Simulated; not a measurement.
# B2Sn5Rh6, r2SCAN: a self-consistent calculation at fixed positions

Program: an electronic-structure code (development build), plane waves with its own PAW datasets. The cell is strained, with displaced atoms. It was generated, and needn't be a real material.

## Input

Lengths are in Å, energies in eV and positions fractional. Keys for the starting density, mixing and convergence are left out.

```yaml
crystal:
  lattice:
    - [3.347036, 5.897903, 0.009046]
    - [-3.213877, 5.821023, 0.011959]
    - [-0.002479, 0.010322, 5.693295]
  atoms:
    - { symbol: B, position: [0.946411, 0.026119, 0.507062] }
    - { symbol: Sn, position: [0.991117, 0.586682, 0.01506] }
    - { symbol: Sn, position: [0.609337, 0.412894, 0.000458] }
    - { symbol: Sn, position: [0.433625, 0.992457, 0.016126] }
    - { symbol: B, position: [0.02626, 0.014616, 0.00975] }
    - { symbol: Sn, position: [0.32644, 0.337081, 0.494499] }
    - { symbol: Sn, position: [0.648696, 0.669463, 0.473679] }
    - { symbol: Rh, position: [0.234203, 0.741461, 0.245457] }
    - { symbol: Rh, position: [0.748151, 0.994289, 0.763457] }
    - { symbol: Rh, position: [0.99017, 0.244262, 0.266408] }
    - { symbol: Rh, position: [0.24238, 0.737467, 0.761218] }
    - { symbol: Rh, position: [0.748004, 0.982212, 0.280965] }
    - { symbol: Rh, position: [0.963453, 0.269614, 0.74391] }
kpoints:
  mp_grid: { grid: [3, 3, 3], shift: [0.5, 0.5, 0.0] }
magnetization:
  spin_polarized: false
scf:
  occupations: { method: fermi_dirac }
  lower_state_search: "off"
hamiltonian:
  pseudopotentials: { kind: paw }
  xc: r2scan
basis:
  ecutwfc: 500
```

## Result

- Free energy: -69002.4941 eV per cell, -5307.8842 eV per atom (its zero depends on the PAW datasets)
- Energy extrapolated to zero smearing: -69002.4226 eV per cell
- Valence electrons: 178
- k-points at the start of the run: 14
- Spin: not polarised

Electrons near each atom are the smooth valence density's integral over a sphere (radii in Å: B 1.15, Sn 1.40, Rh 1.40). The spheres may overlap, only waves up to 11 Å⁻¹ are summed, and the values aren't ionic charges.

| Atom | Electrons |
|---|---|
| B 1 | 3.15 |
| Sn 2 | 12.37 |
| Sn 3 | 12.40 |
| Sn 4 | 12.30 |
| B 5 | 3.09 |
| Sn 6 | 12.15 |
| Sn 7 | 12.20 |
| Rh 8 | 16.49 |
| Rh 9 | 16.52 |
| Rh 10 | 16.63 |
| Rh 11 | 16.38 |
| Rh 12 | 16.60 |
| Rh 13 | 16.55 |

Long-wave Fourier components of the smooth valence density, as its integral over the cell times exp(-iG·r), in electrons:

| h k l | d, Å | Re | Im |
|---|---|---|---|
| 1 1 0 | 5.858 | 14.5 | 2.01 |
| 1 0 0 | 5.781 | 15.3 | 7.17 |
| 0 0 1 | 5.693 | 9.39 | -4.39 |
| 0 1 0 | 5.668 | 10.9 | 2.43 |
| 1 1 1 | 4.090 | 1.72 | 2.73 |
| 1 1 -1 | 4.075 | 4.02 | -4.66 |
| 1 0 1 | 4.058 | 0.26 | 0.12 |
| 1 0 -1 | 4.054 | 3.72 | -0.26 |
| 0 1 1 | 4.022 | 4.03 | 1.98 |
| 0 1 -1 | 4.012 | -1.29 | 4.71 |
| 2 1 0 | 3.390 | -0.73 | -28.3 |
| 1 2 0 | 3.322 | -22.4 | 28.9 |
| 1 -1 0 | 3.280 | -18.3 | 31.1 |
| 2 2 0 | 2.929 | -10.8 | -5.81 |

This state isn't known to be the ground state.
